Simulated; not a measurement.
# Cu2N2, PBE: a self-consistent calculation at fixed positions

Program: an electronic-structure code (development build), plane waves with its own PAW datasets. The cell is a known structure type with other elements put in, at an estimated volume. It was generated, and needn't be a real material.

## Input

Lengths are in Å, energies in eV and positions fractional. Keys for the starting density, mixing and convergence are left out.

```yaml
crystal:
  lattice:
    - [4.16649014, 2.08324507, 2.08324507]
    - [2.08324507, 4.16649014, 2.08324507]
    - [2.08324507, 2.08324507, 4.16649014]
  atoms:
    - { symbol: Cu, position: [0.0, 0.0, 0.0], spin: 2.0 }
    - { symbol: Cu, position: [0.5, 0.5, 0.5], spin: 2.0 }
    - { symbol: "N", position: [0.25, 0.25, 0.25] }
    - { symbol: "N", position: [0.75, 0.75, 0.75] }
kpoints:
  mp_grid: { grid: [7, 7, 7], shift: [0.5, 0.5, 0.5] }
magnetization:
  spin_polarized: true
scf:
  occupations: { method: fermi_dirac }
hamiltonian:
  pseudopotentials: { kind: paw }
  xc: pbe
basis:
  ecutwfc: 420
```

## Result

- Free energy: -14014.2279 eV per cell, -3503.5570 eV per atom (its zero depends on the PAW datasets)
- Energy extrapolated to zero smearing: -14014.1911 eV per cell
- Valence electrons: 48
- k-points at the start of the run: 44
- Spin: collinear, with every site's spin moment under 0.01 μB

Electrons near each atom are the smooth valence density's integral over a sphere (radii in Å: Cu 1.40, N 1.02). The spheres may overlap, only waves up to 11 Å⁻¹ are summed, and the values aren't ionic charges.

| Atom | Electrons |
|---|---|
| Cu 1 | 19.08 |
| Cu 2 | 19.08 |
| N 3 | 4.76 |
| N 4 | 4.76 |

Long-wave Fourier components of the smooth valence density, as its integral over the cell times exp(-iG·r), in electrons:

| h k l | d, Å | Re | Im |
|---|---|---|---|
| 0 1 1 | 2.405 | 20.4 | 0.00 |
| 1 0 1 | 2.405 | 20.4 | 0.00 |
| 2 2 2 | 2.405 | 20.4 | 0.00 |
| 1 1 0 | 2.405 | 20.4 | 0.00 |
| 1 1 2 | 2.083 | 27.7 | 0.00 |
| 1 2 1 | 2.083 | 27.7 | 0.00 |
| 2 1 1 | 2.083 | 27.7 | 0.00 |
| 0 1 -1 | 1.473 | 18.7 | 0.00 |
| 1 -1 0 | 1.473 | 18.7 | 0.00 |
| 2 3 3 | 1.473 | 18.7 | 0.00 |
| 3 2 3 | 1.473 | 18.7 | 0.00 |
| 1 0 -1 | 1.473 | 18.7 | 0.00 |
| 3 3 2 | 1.473 | 18.7 | 0.00 |
| 0 2 0 | 1.256 | 12.4 | 0.00 |

This state isn't known to be the ground state.
